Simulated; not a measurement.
# Mn, r2SCAN with spin-orbit coupling: a self-consistent calculation at fixed positions

Program: an electronic-structure code (development build), plane waves with its own PAW datasets. The cell matches entry 9008591 of the Crystallography Open Database, at 1.021 times its volume per atom.

## Input

Lengths are in Å, energies in eV and positions fractional. Keys for the starting density, mixing and convergence are left out.

```yaml
crystal:
  lattice:
    - [-1.551009, 1.551009, 1.551009]
    - [1.551009, -1.551009, 1.551009]
    - [1.551009, 1.551009, -1.551009]
  atoms:
    - { symbol: Mn, position: [0.0, 0.0, 0.0], spin: 4.5, spin_axis: [-0.46995, -0.87962, -0.07357] }
kpoints:
  mp_grid: { grid: [8, 8, 8], shift: [0.5, 0.5, 0.5] }
magnetization:
  noncollinear: true
  spin_orbit: true
scf:
  occupations: { method: fermi_dirac }
hamiltonian:
  pseudopotentials: { kind: paw_fr }
  xc: r2scan
basis:
  ecutwfc: 500
```

## Result

- Free energy: -3902.6130 eV per cell, -3902.6130 eV per atom (its zero depends on the PAW datasets)
- Energy extrapolated to zero smearing: -3902.5976 eV per cell
- Valence electrons: 15
- k-points at the start of the run: 256
- Spin: spinor wavefunctions
- Total spin moment of the cell: about (-1.8, -3.4, -0.3) μB

Electrons near each atom are the smooth valence density's integral over a sphere (radii in Å: Mn 1.40). The spheres may overlap, only waves up to 11 Å⁻¹ are summed, and the values aren't ionic charges. The spin moments are the program's own, under a smooth weight round each atom that overlaps its neighbours', so an atom can show some of a neighbour's spin and they needn't add up to the total.

| Atom | Electrons | Spin moment (x, y, z), μB |
|---|---|---|
| Mn 1 | 14.29 | -1.70, -3.19, -0.27 |

Long-wave Fourier components of the smooth valence density, as its integral over the cell times exp(-iG·r), in electrons:

| h k l | d, Å | Re | Im |
|---|---|---|---|
| 0 0 1 | 2.193 | 8.18 | 0.00 |
| 0 1 0 | 2.193 | 8.18 | 0.00 |
| 0 1 -1 | 2.193 | 8.18 | 0.00 |
| 1 0 0 | 2.193 | 8.18 | 0.00 |
| 1 0 -1 | 2.193 | 8.18 | 0.00 |
| 1 -1 0 | 2.193 | 8.18 | 0.00 |
| 1 1 -1 | 1.551 | 5.60 | 0.00 |
| 1 -1 1 | 1.551 | 5.60 | 0.00 |
| 1 -1 -1 | 1.551 | 5.60 | 0.00 |
| 0 1 1 | 1.266 | 3.87 | 0.00 |
| 0 1 -2 | 1.266 | 3.87 | 0.00 |
| 0 2 -1 | 1.266 | 3.87 | 0.00 |
| 1 0 1 | 1.266 | 3.87 | 0.00 |
| 1 0 -2 | 1.266 | 3.87 | 0.00 |

This state isn't known to be the ground state.
